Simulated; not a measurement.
# Ru3SI, r2SCAN with spin-orbit coupling: a self-consistent calculation at fixed positions

Program: an electronic-structure code (development build), plane waves with its own PAW datasets. The cell is a known structure type with other elements put in, then strained and with its atoms displaced. It was generated, and needn't be a real material.

## Input

Lengths are in Å, energies in eV and positions fractional. Keys for the starting density, mixing and convergence are left out.

```yaml
crystal:
  lattice:
    - [4.45517, -0.096885, 0.010176]
    - [-0.096885, 4.797294, -0.059459]
    - [0.010176, -0.059459, 4.553687]
  atoms:
    - { symbol: Ru, position: [0.534448, 0.895535, 0.016452] }
    - { symbol: Ru, position: [0.019884, 0.51791, 0.887627] }
    - { symbol: Ru, position: [0.893634, 0.007978, 0.523598] }
    - { symbol: S, position: [0.049332, 0.030719, 0.003205] }
    - { symbol: I, position: [0.50513, 0.491882, 0.518688] }
kpoints:
  mp_grid: { grid: [4, 4, 4], shift: [0.5, 0.5, 0.0] }
magnetization:
  noncollinear: true
  spin_orbit: true
scf:
  occupations: { method: fermi_dirac, width: 0.0658 }
hamiltonian:
  pseudopotentials: { kind: paw_fr }
  xc: r2scan
basis:
  ecutwfc: 500
```

## Result

- Free energy: -26070.5688 eV per cell, -5214.1138 eV per atom (its zero depends on the PAW datasets)
- Energy extrapolated to zero smearing: -26070.5134 eV per cell
- Valence electrons: 71
- k-points at the start of the run: 32
- Spin: spinor wavefunctions, with every site's spin moment under 0.01 μB

Electrons near each atom are the smooth valence density's integral over a sphere (radii in Å: Ru 1.40, S 1.32, I 1.40). The spheres may overlap, only waves up to 11 Å⁻¹ are summed, and the values aren't ionic charges.

| Atom | Electrons |
|---|---|
| Ru 1 | 15.14 |
| Ru 2 | 15.03 |
| Ru 3 | 15.07 |
| S 4 | 5.86 |
| I 5 | 15.02 |

Long-wave Fourier components of the smooth valence density, as its integral over the cell times exp(-iG·r), in electrons:

| h k l | d, Å | Re | Im |
|---|---|---|---|
| 0 1 0 | 4.793 | 1.10 | 7.20 |
| 0 0 1 | 4.553 | 0.77 | 10.3 |
| 1 0 0 | 4.452 | 0.89 | 8.08 |
| 0 1 -1 | 3.343 | 3.64 | 15.3 |
| 1 -1 0 | 3.332 | 4.42 | 13.9 |
| 0 1 1 | 3.260 | 3.58 | 0.39 |
| 1 1 0 | 3.196 | 2.13 | 2.82 |
| 1 0 1 | 3.189 | 3.05 | 1.26 |
| 1 0 -1 | 3.177 | 2.93 | -13.7 |
| 1 -1 1 | 2.716 | -25.9 | -1.57 |
| 1 -1 -1 | 2.663 | -25.0 | 4.63 |
| 1 1 -1 | 2.633 | -25.3 | -5.54 |
| 1 1 1 | 2.599 | -29.8 | -10.5 |
| 0 2 0 | 2.396 | 26.4 | 5.06 |

A later search on this cell and these settings reached a lower state, so the state above isn't the ground state.
